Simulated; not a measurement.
# LaO2I2, a composed functional: a self-consistent calculation at fixed positions

Program: an electronic-structure code (development build), plane waves with its own PAW datasets. The cell is a crystal's, with a point defect. It was generated, and needn't be a real material.

## Input

Lengths are in Å, energies in eV and positions fractional. Keys for the starting density, mixing and convergence are left out.

```yaml
crystal:
  lattice:
    - [4.012882, -0.056702, -0.043759]
    - [-0.056702, 4.108612, -0.043902]
    - [-0.096367, -0.096682, 8.868571]
  atoms:
    - { symbol: La, position: [0.013038, 0.476214, 0.127471] }
    - { symbol: O, position: [0.029014, 0.032343, 0.994289] }
    - { symbol: O, position: [0.447671, 0.488128, 0.977247] }
    - { symbol: I, position: [0.976514, 0.503971, 0.669997] }
    - { symbol: I, position: [0.486348, 0.975409, 0.355479] }
kpoints:
  mp_grid: { grid: [3, 3, 1], shift: [0, 0, 0] }
magnetization:
  spin_polarized: false
scf:
  occupations: { method: gaussian, width: 0.1903 }
hamiltonian:
  pseudopotentials: { kind: paw }
  xc: { preset: r2scan0, exx: 0.125 }
basis:
  ecutwfc: 500
```

## Result

The hybrid ran on the mesh above. Its free energy and density were then corrected to a 5×5×2 mesh, by adding the change that an r2SCAN run showed between the two meshes.

- Free energy: -22455.8050 eV per cell, -4491.1610 eV per atom (its zero depends on the PAW datasets)
- Valence electrons: 57
- k-points at the start of the run: 5
- Spin: not polarised

Electrons near each atom are the smooth valence density's integral over a sphere (radii in Å: La 1.40, O 0.95, I 1.40). The spheres may overlap, only waves up to 11 Å⁻¹ are summed, and the values aren't ionic charges.

| Atom | Electrons |
|---|---|
| La 1 | 8.31 |
| O 2 | 5.47 |
| O 3 | 5.43 |
| I 4 | 14.80 |
| I 5 | 15.10 |

Long-wave Fourier components of the smooth valence density, as its integral over the cell times exp(-iG·r), in electrons:

| h k l | d, Å | Re | Im |
|---|---|---|---|
| 0 0 1 | 8.865 | 0.93 | -4.33 |
| 0 0 2 | 4.433 | 0.11 | -2.82 |
| 0 1 0 | 4.107 | -6.02 | -0.09 |
| 1 0 0 | 4.011 | 5.86 | -2.37 |
| 0 1 -1 | 3.758 | -6.05 | 13.1 |
| 0 1 1 | 3.695 | -4.55 | -19.4 |
| 1 0 -1 | 3.685 | 8.02 | -18.1 |
| 1 0 1 | 3.624 | 3.16 | 11.9 |
| 0 1 -2 | 3.046 | 4.91 | -23.3 |
| 1 0 -2 | 3.008 | -4.73 | 20.3 |
| 0 1 2 | 2.980 | 1.31 | 19.3 |
| 0 0 3 | 2.955 | 24.3 | -4.95 |
| 1 0 2 | 2.942 | -0.39 | -25.3 |
| 1 -1 0 | 2.911 | -14.6 | 1.05 |

This state isn't known to be the ground state.
